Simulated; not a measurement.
# ZrB12, a composed functional: a self-consistent calculation at fixed positions

Program: an electronic-structure code (development build), plane waves with its own PAW datasets. The cell is a slab in vacuum. It was generated, and needn't be a real material.

## Input

Lengths are in Å, energies in eV and positions fractional. Keys for the starting density, mixing and convergence are left out.

```yaml
crystal:
  lattice:
    - [5.156833, 0.0, 0.0]
    - [2.698679, -4.387966, 0.0]
    - [0.0, 0.0, 19.80620658]
  atoms:
    - { symbol: Zr, position: [0.096545, 0.107124, 0.45557537] }
    - { symbol: B, position: [0.109116, 0.787062, 0.56258057] }
    - { symbol: B, position: [0.130287, 0.42945, 0.5680196] }
    - { symbol: B, position: [0.566002, 0.19636, 0.43207129] }
    - { symbol: B, position: [0.548548, 0.547367, 0.42959159] }
    - { symbol: B, position: [0.381749, 0.822503, 0.56887601] }
    - { symbol: B, position: [0.654388, 0.66971, 0.49697799] }
    - { symbol: B, position: [0.670227, 0.005953, 0.50093835] }
    - { symbol: B, position: [0.460339, 0.127797, 0.56590741] }
    - { symbol: B, position: [0.230297, 0.566517, 0.4291584] }
    - { symbol: B, position: [0.75391, 0.122593, 0.56606463] }
    - { symbol: B, position: [0.768655, 0.451958, 0.5708416] }
    - { symbol: B, position: [0.997034, 0.691, 0.49775281] }
kpoints:
  mp_grid: { grid: [4, 4, 1], shift: [0.0, 0.5, 0.0] }
magnetization:
  spin_polarized: false
scf:
  occupations: { method: cold, width: 0.0199 }
  lower_state_search: "off"
hamiltonian:
  pseudopotentials: { kind: paw }
  xc: { exchange: r2scan, correlation: pbesol }
efield:
  axis: 3
  dipole_correction: true
basis:
  ecutwfc: 500
```

## Result

- Free energy: -6080.6729 eV per cell, -467.7441 eV per atom (its zero depends on the PAW datasets)
- Energy extrapolated to zero smearing: -6080.6729 eV per cell
- Valence electrons: 48
- k-points at the start of the run: 8
- Spin: not polarised

Electrons near each atom are the smooth valence density's integral over a sphere (radii in Å: Zr 1.40, B 1.15). The spheres may overlap, only waves up to 11 Å⁻¹ are summed, and the values aren't ionic charges.

| Atom | Electrons |
|---|---|
| Zr 1 | 9.89 |
| B 2 | 3.66 |
| B 3 | 3.24 |
| B 4 | 3.13 |
| B 5 | 3.27 |
| B 6 | 3.25 |
| B 7 | 3.41 |
| B 8 | 4.09 |
| B 9 | 3.77 |
| B 10 | 3.21 |
| B 11 | 3.67 |
| B 12 | 3.07 |
| B 13 | 3.74 |

Long-wave Fourier components of the smooth valence density, as its integral over the cell times exp(-iG·r), in electrons:

| h k l | d, Å | Re | Im |
|---|---|---|---|
| 0 0 1 | 19.806 | -44.2 | 0.20 |
| 0 0 2 | 9.903 | 34.2 | -0.12 |
| 0 0 3 | 6.602 | -20.9 | -0.43 |
| 0 0 4 | 4.952 | 7.96 | 1.43 |
| 1 1 0 | 4.499 | 2.73 | -2.34 |
| 1 0 0 | 4.393 | 2.67 | -2.26 |
| 0 1 0 | 4.388 | 3.97 | -2.48 |
| 1 1 1 | 4.387 | -3.36 | 0.71 |
| 1 1 -1 | 4.387 | -1.31 | 3.88 |
| 1 0 1 | 4.288 | -4.04 | 1.60 |
| 1 0 -1 | 4.288 | -1.48 | 2.34 |
| 0 1 1 | 4.284 | -5.14 | 2.04 |
| 0 1 -1 | 4.284 | -2.83 | 2.28 |
| 1 1 2 | 4.096 | 3.35 | 0.64 |

This state isn't known to be the ground state.
